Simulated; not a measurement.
# Rh, r2SCAN: a self-consistent calculation at fixed positions

Program: an electronic-structure code (development build), plane waves with its own PAW datasets. The cell is a known structure type with other elements put in, at an estimated volume. It was generated, and needn't be a real material.

## Input

Lengths are in Å, energies in eV and positions fractional. Keys for the starting density, mixing and convergence are left out.

```yaml
crystal:
  lattice:
    - [0.0, 1.90831, 1.90831]
    - [1.90831, 0.0, 1.90831]
    - [1.90831, 1.90831, 0.0]
  atoms:
    - { symbol: Rh, position: [0.0, 0.0, 0.0] }
kpoints:
  mp_grid: { grid: [8, 8, 8], shift: [0.0, 0.0, 0.0] }
magnetization:
  spin_polarized: false
scf:
  occupations: { method: fermi_dirac }
  lower_state_search: "off"
hamiltonian:
  pseudopotentials: { kind: paw }
  xc: r2scan
basis:
  ecutwfc: 500
```

## Result

- Free energy: -6415.2720 eV per cell, -6415.2720 eV per atom (its zero depends on the PAW datasets)
- Energy extrapolated to zero smearing: -6415.2450 eV per cell
- Valence electrons: 17
- k-points at the start of the run: 29
- Spin: not polarised

Electrons near each atom are the smooth valence density's integral over a sphere (radii in Å: Rh 1.40). The spheres may overlap, only waves up to 11 Å⁻¹ are summed, and the values aren't ionic charges.

| Atom | Electrons |
|---|---|
| Rh 1 | 16.42 |

Long-wave Fourier components of the smooth valence density, as its integral over the cell times exp(-iG·r), in electrons:

| h k l | d, Å | Re | Im |
|---|---|---|---|
| 0 0 1 | 2.204 | 7.63 | 0.00 |
| 0 1 0 | 2.204 | 7.63 | 0.00 |
| 1 0 0 | 2.204 | 7.63 | 0.00 |
| 1 1 1 | 2.204 | 7.63 | 0.00 |
| 0 1 1 | 1.908 | 6.17 | 0.00 |
| 1 0 1 | 1.908 | 6.17 | 0.00 |
| 1 1 0 | 1.908 | 6.17 | 0.00 |
| 0 1 -1 | 1.349 | 2.82 | 0.00 |
| 1 0 -1 | 1.349 | 2.82 | 0.00 |
| 1 1 2 | 1.349 | 2.82 | 0.00 |
| 1 2 1 | 1.349 | 2.82 | 0.00 |
| 1 -1 0 | 1.349 | 2.82 | 0.00 |
| 2 1 1 | 1.349 | 2.82 | 0.00 |
| 0 1 2 | 1.151 | 1.59 | 0.00 |

This state isn't known to be the ground state.
